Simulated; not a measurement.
# CN2H4, B3LYP: a self-consistent calculation at fixed positions

Program: an electronic-structure code (development build), plane waves with its own PAW datasets. The system is an isolated atom, molecule or cluster in a periodic box.

## Input

Lengths are in Å, energies in eV and positions fractional. Keys for the starting density, mixing and convergence are left out.

```yaml
crystal:
  lattice:
    - [13.175406, 0.0, 0.0]
    - [0.0, 11.75744, 0.0]
    - [0.0, 0.0, 11.952022]
  atoms:
    - { symbol: C, position: [0.441273314, 0.45362347, 0.482572921] }
    - { symbol: "N", position: [0.532495927, 0.467828024, 0.444209635] }
    - { symbol: "N", position: [0.614417256, 0.494616737, 0.507415238] }
    - { symbol: H, position: [0.385582744, 0.432084621, 0.42505019] }
    - { symbol: H, position: [0.432527965, 0.48400776, 0.552782252] }
    - { symbol: H, position: [0.607441671, 0.567915379, 0.527010829] }
    - { symbol: H, position: [0.612811748, 0.434614171, 0.57494981] }
kpoints:
  mp_grid: { grid: [1, 1, 1], shift: [0, 0, 0] }
magnetization:
  spin_polarized: false
scf:
  occupations: { method: fermi_dirac }
hamiltonian:
  pseudopotentials: { kind: paw }
  xc: b3lyp
basis:
  ecutwfc: 420
```

## Result

- Free energy: -1084.6475 eV per cell, -154.9496 eV per atom (its zero depends on the PAW datasets)
- Valence electrons: 18
- k-points at the start of the run: 1
- Spin: not polarised

Electrons near each atom are the smooth valence density's integral over a sphere (radii in Å: C 1.06, N 1.02, H 0.66). The spheres may overlap, only waves up to 11 Å⁻¹ are summed, and the values aren't ionic charges.

| Atom | Electrons |
|---|---|
| C 1 | 4.96 |
| N 2 | 5.53 |
| N 3 | 5.70 |
| H 4 | 0.94 |
| H 5 | 1.13 |
| H 6 | 1.22 |
| H 7 | 0.87 |

Long-wave Fourier components of the smooth valence density, as its integral over the cell times exp(-iG·r), in electrons:

| h k l | d, Å | Re | Im |
|---|---|---|---|
| 1 0 0 | 13.175 | -15.2 | 3.13 |
| 0 0 1 | 11.952 | -16.8 | -1.60 |
| 0 1 0 | 11.757 | -17.0 | -2.77 |
| 1 0 1 | 8.852 | 13.8 | -1.41 |
| 1 0 -1 | 8.852 | 14.5 | -4.58 |
| 1 1 0 | 8.772 | 14.0 | -0.60 |
| 1 -1 0 | 8.772 | 14.6 | -5.52 |
| 0 1 1 | 8.382 | 15.4 | 4.03 |
| 0 1 -1 | 8.382 | 16.4 | 1.05 |
| 1 1 1 | 7.072 | -12.2 | -0.71 |
| 1 1 -1 | 7.072 | -13.8 | 2.05 |
| 1 -1 1 | 7.072 | -13.9 | 3.60 |
| 1 -1 -1 | 7.072 | -13.5 | 6.78 |
| 2 0 0 | 6.588 | 8.48 | -4.22 |

This state isn't known to be the ground state.
